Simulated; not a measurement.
# Ru4ISmBi2, r2SCAN: a self-consistent calculation at fixed positions

Program: an electronic-structure code (development build), plane waves with its own PAW datasets. The cell is disordered. It was generated, and needn't be a real material.

## Input

Lengths are in Å, energies in eV and positions fractional. Keys for the starting density, mixing and convergence are left out.

```yaml
crystal:
  lattice:
    - [6.281751, 0.479565, -0.903109]
    - [1.135482, 5.602443, -0.799464]
    - [1.61286, 1.475453, 5.085087]
  atoms:
    - { symbol: Ru, position: [0.45224, 0.87709, 0.707426] }
    - { symbol: Ru, position: [0.876647, 0.72887, 0.442885] }
    - { symbol: Ru, position: [0.505153, 0.464289, 0.475761] }
    - { symbol: Ru, position: [0.18407, 0.116598, 0.092959] }
    - { symbol: I, position: [0.15881, 0.585325, 0.835992] }
    - { symbol: Sm, position: [0.966832, 0.167144, 0.624977] }
    - { symbol: Bi, position: [0.63265, 0.07194, 0.093408] }
    - { symbol: Bi, position: [0.742307, 0.529515, 0.008086] }
kpoints:
  mp_grid: { grid: [3, 4, 4], shift: [0.0, 0.0, 0.0] }
magnetization:
  spin_polarized: false
scf:
  occupations: { method: fermi_dirac }
  lower_state_search: standard
hamiltonian:
  pseudopotentials: { kind: paw }
  xc: r2scan
basis:
  ecutwfc: 500
```

## Result

- Free energy: -64158.0013 eV per cell, -8019.7502 eV per atom (its zero depends on the PAW datasets)
- Energy extrapolated to zero smearing: -64157.7627 eV per cell
- Valence electrons: 127
- k-points at the start of the run: 26
- Spin: not polarised

Electrons near each atom are the smooth valence density's integral over a sphere (radii in Å: Ru 1.40, I 1.40, Sm 1.40, Bi 1.40). The spheres may overlap, only waves up to 11 Å⁻¹ are summed, and the values aren't ionic charges.

| Atom | Electrons |
|---|---|
| Ru 1 | 14.90 |
| Ru 2 | 14.89 |
| Ru 3 | 14.86 |
| Ru 4 | 14.92 |
| I 5 | 15.19 |
| Sm 6 | 13.75 |
| Bi 7 | 12.95 |
| Bi 8 | 13.02 |

Long-wave Fourier components of the smooth valence density, as its integral over the cell times exp(-iG·r), in electrons:

| h k l | d, Å | Re | Im |
|---|---|---|---|
| 1 0 0 | 6.044 | 0.13 | 5.56 |
| 0 1 0 | 5.470 | -1.91 | 3.89 |
| 0 0 1 | 5.389 | 1.70 | 12.6 |
| 1 1 0 | 4.718 | -4.87 | -9.21 |
| 1 0 1 | 4.312 | 13.3 | -4.66 |
| 0 1 1 | 4.155 | -3.24 | -13.6 |
| 1 1 1 | 4.036 | -6.61 | -1.16 |
| 1 0 -1 | 3.784 | -11.2 | -9.06 |
| 1 -1 0 | 3.612 | 4.05 | -2.17 |
| 0 1 -1 | 3.585 | 15.2 | -4.87 |
| 1 1 -1 | 3.205 | -17.2 | -8.64 |
| 1 -1 -1 | 3.026 | 2.12 | 15.1 |
| 2 0 0 | 3.022 | 6.31 | -6.92 |
| 2 1 0 | 2.999 | -7.98 | -0.82 |

This state isn't known to be the ground state.
